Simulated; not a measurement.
# Ru2O4, ωPBEh: a self-consistent calculation at fixed positions

Program: an electronic-structure code (development build), plane waves with its own PAW datasets. The cell is strained, with displaced atoms. It was generated, and needn't be a real material.

## Input

Lengths are in Å, energies in eV and positions fractional. Keys for the starting density, mixing and convergence are left out.

```yaml
crystal:
  lattice:
    - [4.431705, -0.019517, -0.014412]
    - [-0.019517, 4.442165, 0.006952]
    - [-0.009968, 0.004808, 3.055687]
  atoms:
    - { symbol: Ru, position: [0.987394, 0.020817, 0.921941], spin: 2.0 }
    - { symbol: Ru, position: [0.513211, 0.536828, 0.533803], spin: 2.0 }
    - { symbol: O, position: [0.302378, 0.345359, 0.065388] }
    - { symbol: O, position: [0.194513, 0.784796, 0.496998] }
    - { symbol: O, position: [0.712482, 0.692838, 0.994699] }
    - { symbol: O, position: [0.810981, 0.193119, 0.421255] }
kpoints:
  mp_grid: { grid: [4, 4, 6], shift: [0, 0, 0] }
magnetization:
  spin_polarized: true
scf:
  occupations: { method: fermi_dirac }
hamiltonian:
  pseudopotentials: { kind: paw }
  xc: wpbeh
basis:
  ecutwfc: 420
```

## Result

- Free energy: -14020.8200 eV per cell, -2336.8033 eV per atom (its zero depends on the PAW datasets)
- Energy extrapolated to zero smearing: -14020.8122 eV per cell
- Valence electrons: 56
- k-points at the start of the run: 52
- Spin: collinear
- Total spin moment of the cell: about 1.9 μB

Electrons near each atom are the smooth valence density's integral over a sphere (radii in Å: Ru 1.40, O 0.95). The spheres may overlap, only waves up to 11 Å⁻¹ are summed, and the values aren't ionic charges. The spin moments are the program's own, from other spheres that don't overlap.

| Atom | Electrons | Spin moment, μB |
|---|---|---|
| Ru 1 | 15.95 | 0.99 |
| Ru 2 | 16.32 | 0.05 |
| O 3 | 5.79 | 0.13 |
| O 4 | 5.85 | 0.06 |
| O 5 | 5.93 | 0.10 |
| O 6 | 5.86 | 0.14 |

Long-wave Fourier components of the smooth valence density, as the integral over the cell of the density times exp(-iG·r), in electrons:

| h k l | d, Å | Re | Im |
|---|---|---|---|
| 0 1 0 | 4.442 | -1.62 | 1.96 |
| 1 0 0 | 4.431 | 0.80 | 1.99 |
| 1 -1 0 | 3.151 | 21.0 | 4.80 |
| 1 1 0 | 3.124 | 21.6 | -1.89 |
| 0 0 1 | 3.056 | -0.72 | 2.66 |
| 1 0 -1 | 2.523 | 10.4 | -1.04 |
| 0 1 1 | 2.521 | 6.05 | -0.34 |
| 0 1 -1 | 2.514 | 12.0 | -4.85 |
| 1 0 1 | 2.508 | 9.60 | 2.57 |
| 0 2 0 | 2.221 | 3.09 | -4.67 |
| 2 0 0 | 2.216 | 2.49 | 0.67 |
| 1 -1 -1 | 2.201 | 10.1 | -4.09 |
| 1 1 -1 | 2.187 | -12.8 | -1.63 |
| 1 -1 1 | 2.186 | 11.2 | 4.93 |

A later search on this cell and these settings reached a state 43 meV per atom lower, so the state above isn't the ground state.
